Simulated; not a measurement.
# Si2SrPd2, PBEsol +U: a self-consistent calculation at fixed positions

Program: an electronic-structure code (development build), plane waves with its own PAW datasets. The cell is strained, with displaced atoms. It was generated, and needn't be a real material.

## Input

Lengths are in Å, energies in eV and positions fractional. Keys for the starting density, mixing and convergence are left out.

```yaml
crystal:
  lattice:
    - [-0.063016, 4.268064, -0.033383]
    - [4.346226, -0.063016, -0.079946]
    - [2.233199, 2.140771, -4.811065]
  atoms:
    - { symbol: Si, position: [0.377795, 0.401867, 0.244067] }
    - { symbol: Si, position: [0.605482, 0.623377, 0.745594] }
    - { symbol: Sr, position: [0.017559, 0.975664, 0.997091] }
    - { symbol: Pd, position: [0.714261, 0.269231, 0.493641] }
    - { symbol: Pd, position: [0.284506, 0.734973, 0.496337] }
kpoints:
  mp_grid: { grid: [5, 5, 4], shift: [0.0, 0.0, 0.0] }
magnetization:
  spin_polarized: false
scf:
  occupations: { method: gaussian, width: 0.016 }
  lower_state_search: "off"
hamiltonian:
  pseudopotentials: { kind: paw }
  xc: pbesol
  hubbard:
    projectors: all-electron-ortho-atomic
    sites: [{ species: Pd, l: d, u: 1.84, j: 0.59 }]
basis:
  ecutwfc: 420
```

## Result

- Free energy: -18551.2135 eV per cell, -3710.2427 eV per atom (its zero depends on the PAW datasets)
- Energy extrapolated to zero smearing: -18551.2133 eV per cell
- Valence electrons: 54
- k-points at the start of the run: 51
- Spin: not polarised

Electrons near each atom are the smooth valence density's integral over a sphere (radii in Å: Si 1.40, Sr 1.40, Pd 1.40). The spheres may overlap, only waves up to 11 Å⁻¹ are summed, and the values aren't ionic charges.

| Atom | Electrons |
|---|---|
| Si 1 | 3.68 |
| Si 2 | 3.69 |
| Sr 3 | 8.17 |
| Pd 4 | 17.60 |
| Pd 5 | 17.62 |

Eigenvalues of the Hubbard occupation matrices (for one spin):

- Pd 4 4d: 0.92 0.93 0.94 0.95 0.96
- Pd 5 4d: 0.92 0.92 0.94 0.95 0.96

Long-wave Fourier components of the smooth valence density, as its integral over the cell times exp(-iG·r), in electrons:

| h k l | d, Å | Re | Im |
|---|---|---|---|
| 0 0 1 | 4.751 | -22.9 | -0.81 |
| 0 1 1 | 4.008 | 6.36 | 1.24 |
| 1 0 1 | 3.917 | 9.88 | -0.56 |
| 0 1 0 | 3.894 | 0.13 | 1.20 |
| 1 0 0 | 3.868 | -2.86 | -0.84 |
| 1 -1 0 | 3.090 | -15.6 | -1.30 |
| 1 1 1 | 2.999 | -16.4 | -0.22 |
| 1 -1 -1 | 2.608 | 23.1 | -1.35 |
| 0 1 2 | 2.607 | 2.84 | 0.61 |
| 1 1 2 | 2.581 | 23.7 | 1.37 |
| 1 -1 1 | 2.573 | 22.8 | 0.02 |
| 1 0 2 | 2.564 | -0.22 | -0.48 |
| 1 0 -1 | 2.523 | 8.44 | -0.56 |
| 0 1 -1 | 2.514 | 6.51 | 0.30 |

This state isn't known to be the ground state.
